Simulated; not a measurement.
# Pt4Ca2Au8, r2SCAN: a self-consistent calculation at fixed positions

Program: an electronic-structure code (development build), plane waves with its own PAW datasets. The cell is a known structure type with other elements put in, at an estimated volume. It was generated, and needn't be a real material.

## Input

Lengths are in Å, energies in eV and positions fractional. Keys for the starting density, mixing and convergence are left out.

```yaml
crystal:
  lattice:
    - [3.507099, 0.0, 0.0]
    - [1.75355, -5.811945, 0.0]
    - [0.0, 0.0, -11.051238]
  atoms:
    - { symbol: Pt, position: [0.3652, 0.2696, 0.9275] }
    - { symbol: Pt, position: [0.6348, 0.7304, 0.4275] }
    - { symbol: Pt, position: [0.6348, 0.7304, 0.0725] }
    - { symbol: Pt, position: [0.3652, 0.2696, 0.5725] }
    - { symbol: Ca, position: [0.1076, 0.7848, 0.75] }
    - { symbol: Ca, position: [0.8924, 0.2152, 0.25] }
    - { symbol: Au, position: [0.287, 0.426, 0.372] }
    - { symbol: Au, position: [0.713, 0.574, 0.872] }
    - { symbol: Au, position: [0.713, 0.574, 0.628] }
    - { symbol: Au, position: [0.287, 0.426, 0.128] }
    - { symbol: Au, position: [0.0, 0.0, 0.0] }
    - { symbol: Au, position: [0.0, 0.0, 0.5] }
    - { symbol: Au, position: [0.461, 0.078, 0.75] }
    - { symbol: Au, position: [0.539, 0.922, 0.25] }
kpoints:
  mp_grid: { grid: [5, 3, 2], shift: [0.0, 0.0, 0.0] }
magnetization:
  spin_polarized: false
scf:
  occupations: { method: cold, width: 0.0153 }
  lower_state_search: "off"
hamiltonian:
  pseudopotentials: { kind: paw }
  xc: r2scan
basis:
  ecutwfc: 500
```

## Result

- Free energy: -159085.3728 eV per cell, -11363.2409 eV per atom (its zero depends on the PAW datasets)
- Energy extrapolated to zero smearing: -159085.3726 eV per cell
- Valence electrons: 244
- k-points at the start of the run: 16
- Spin: not polarised

Electrons near each atom are the smooth valence density's integral over a sphere (radii in Å: Pt 1.40, Ca 1.40, Au 1.40). The spheres may overlap, only waves up to 11 Å⁻¹ are summed, and the values aren't ionic charges.

| Atom | Electrons |
|---|---|
| Pt 1 | 17.71 |
| Pt 2 | 17.71 |
| Pt 3 | 17.71 |
| Pt 4 | 17.71 |
| Ca 5 | 9.40 |
| Ca 6 | 9.40 |
| Au 7 | 18.34 |
| Au 8 | 18.34 |
| Au 9 | 18.34 |
| Au 10 | 18.34 |
| Au 11 | 18.30 |
| Au 12 | 18.30 |
| Au 13 | 18.62 |
| Au 14 | 18.62 |

Long-wave Fourier components of the smooth valence density, as its integral over the cell times exp(-iG·r), in electrons:

| h k l | d, Å | Re | Im |
|---|---|---|---|
| 0 1 0 | 5.812 | -0.89 | 0.00 |
| 0 0 2 | 5.526 | 19.0 | 0.00 |
| 0 1 1 | 5.144 | 5.17 | 0.00 |
| 0 1 -1 | 5.144 | -5.17 | 0.00 |
| 0 1 2 | 4.005 | -1.66 | 0.00 |
| 0 1 -2 | 4.005 | -1.66 | 0.00 |
| 1 1 0 | 3.358 | -33.2 | 0.00 |
| 1 0 0 | 3.358 | -33.2 | 0.00 |
| 1 1 1 | 3.213 | 6.16 | 0.00 |
| 1 1 -1 | 3.213 | -6.16 | 0.00 |
| 1 0 1 | 3.213 | -6.16 | 0.00 |
| 1 0 -1 | 3.213 | 6.16 | 0.00 |
| 0 1 3 | 3.111 | 29.4 | 0.00 |
| 0 1 -3 | 3.111 | -29.4 | 0.00 |

This state isn't known to be the ground state.
